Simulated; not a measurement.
# Gd3NIn, r2SCAN: a self-consistent calculation at fixed positions

Program: an electronic-structure code (development build), plane waves with its own PAW datasets. The cell matches entry 1533897 of the Crystallography Open Database, at 1.002 times its volume per atom.

## Input

Lengths are in Å, energies in eV and positions fractional. Keys for the starting density, mixing and convergence are left out.

```yaml
crystal:
  lattice:
    - [4.866136, 0.0, 0.0]
    - [0.0, 4.866136, 0.0]
    - [0.0, 0.0, 4.866136]
  atoms:
    - { symbol: Gd, position: [0.5, 0.5, 0.0] }
    - { symbol: Gd, position: [0.0, 0.5, 0.5] }
    - { symbol: Gd, position: [0.5, 0.0, 0.5] }
    - { symbol: "N", position: [0.5, 0.5, 0.5] }
    - { symbol: In, position: [0.0, 0.0, 0.0] }
kpoints:
  mp_grid: { grid: [4, 4, 4], shift: [0.5, 0.5, 0.5] }
magnetization:
  spin_polarized: false
scf:
  occupations: { method: fermi_dirac }
  lower_state_search: standard
hamiltonian:
  pseudopotentials: { kind: paw }
  xc: r2scan
basis:
  ecutwfc: 500
```

## Result

- Free energy: -34016.4486 eV per cell, -6803.2897 eV per atom (its zero depends on the PAW datasets)
- Energy extrapolated to zero smearing: -34016.1975 eV per cell
- Valence electrons: 72
- k-points at the start of the run: 32 (the crystal's symmetry wasn't imposed)
- Spin: not polarised

Electrons near each atom are the smooth valence density's integral over a sphere (radii in Å: Gd 1.40, N 1.02, In 1.40). The spheres may overlap, only waves up to 11 Å⁻¹ are summed, and the values aren't ionic charges.

| Atom | Electrons |
|---|---|
| Gd 1 | 15.90 |
| Gd 2 | 15.90 |
| Gd 3 | 15.90 |
| N 4 | 4.90 |
| In 5 | 11.58 |

Long-wave Fourier components of the smooth valence density, as its integral over the cell times exp(-iG·r), in electrons:

| h k l | d, Å | Re | Im |
|---|---|---|---|
| 0 0 1 | 4.866 | -8.19 | 0.00 |
| 0 1 0 | 4.866 | -8.19 | 0.00 |
| 1 0 0 | 4.866 | -8.19 | 0.00 |
| 0 1 1 | 3.441 | 0.73 | 0.00 |
| 0 1 -1 | 3.441 | 0.71 | 0.00 |
| 1 0 1 | 3.441 | 0.73 | 0.00 |
| 1 0 -1 | 3.441 | 0.71 | 0.00 |
| 1 1 0 | 3.441 | 0.73 | 0.00 |
| 1 -1 0 | 3.441 | 0.71 | 0.00 |
| 1 1 1 | 2.809 | 33.5 | 0.00 |
| 1 1 -1 | 2.809 | 33.5 | 0.00 |
| 1 -1 1 | 2.809 | 33.5 | 0.00 |
| 1 -1 -1 | 2.809 | 33.5 | 0.00 |
| 0 0 2 | 2.433 | 34.7 | 0.00 |

This state isn't known to be the ground state.
